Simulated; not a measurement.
# Th2, r2SCAN: a self-consistent calculation at fixed positions

Program: an electronic-structure code (development build), plane waves with its own PAW datasets. The cell is a known structure type with other elements put in, at an estimated volume. It was generated, and needn't be a real material.

## Input

Lengths are in Å, energies in eV and positions fractional. Keys for the starting density, mixing and convergence are left out.

```yaml
crystal:
  lattice:
    - [3.784363, 0.0, 0.0]
    - [-1.892181, 3.277359, 0.0]
    - [0.0, 0.0, 6.076412]
  atoms:
    - { symbol: Th, position: [0.3333, 0.6667, 0.25] }
    - { symbol: Th, position: [0.6666, 0.3333, 0.75] }
kpoints:
  mp_grid: { grid: [6, 6, 3], shift: [0.0, 0.0, 0.0] }
magnetization:
  spin_polarized: false
scf:
  occupations: { method: fermi_dirac, width: 0.1027 }
  lower_state_search: "off"
hamiltonian:
  pseudopotentials: { kind: paw }
  xc: r2scan
basis:
  ecutwfc: 500
```

## Result

- Free energy: -26488.8383 eV per cell, -13244.4192 eV per atom (its zero depends on the PAW datasets)
- Energy extrapolated to zero smearing: -26488.7783 eV per cell
- Valence electrons: 24
- k-points at the start of the run: 26
- Spin: not polarised

Electrons near each atom are the smooth valence density's integral over a sphere (radii in Å: Th 1.40). The spheres may overlap, only waves up to 11 Å⁻¹ are summed, and the values aren't ionic charges.

| Atom | Electrons |
|---|---|
| Th 1 | 8.49 |
| Th 2 | 8.49 |

Long-wave Fourier components of the smooth valence density, as its integral over the cell times exp(-iG·r), in electrons:

| h k l | d, Å | Re | Im |
|---|---|---|---|
| 0 1 0 | 3.277 | -4.43 | 0.00 |
| 1 -1 0 | 3.277 | -4.44 | 0.00 |
| 1 0 0 | 3.277 | -4.44 | 0.00 |
| 0 0 2 | 3.038 | -7.57 | 0.00 |
| 0 1 1 | 2.885 | 5.85 | 0.00 |
| 0 1 -1 | 2.885 | -5.85 | 0.00 |
| 1 0 1 | 2.885 | -5.84 | 0.00 |
| 1 0 -1 | 2.885 | 5.84 | 0.00 |
| 1 -1 1 | 2.885 | 5.84 | 0.00 |
| 1 -1 -1 | 2.885 | -5.84 | 0.00 |
| 0 1 2 | 2.228 | 1.76 | 0.00 |
| 0 1 -2 | 2.228 | 1.76 | 0.00 |
| 1 0 2 | 2.228 | 1.76 | 0.00 |
| 1 0 -2 | 2.228 | 1.76 | 0.00 |

This state isn't known to be the ground state.
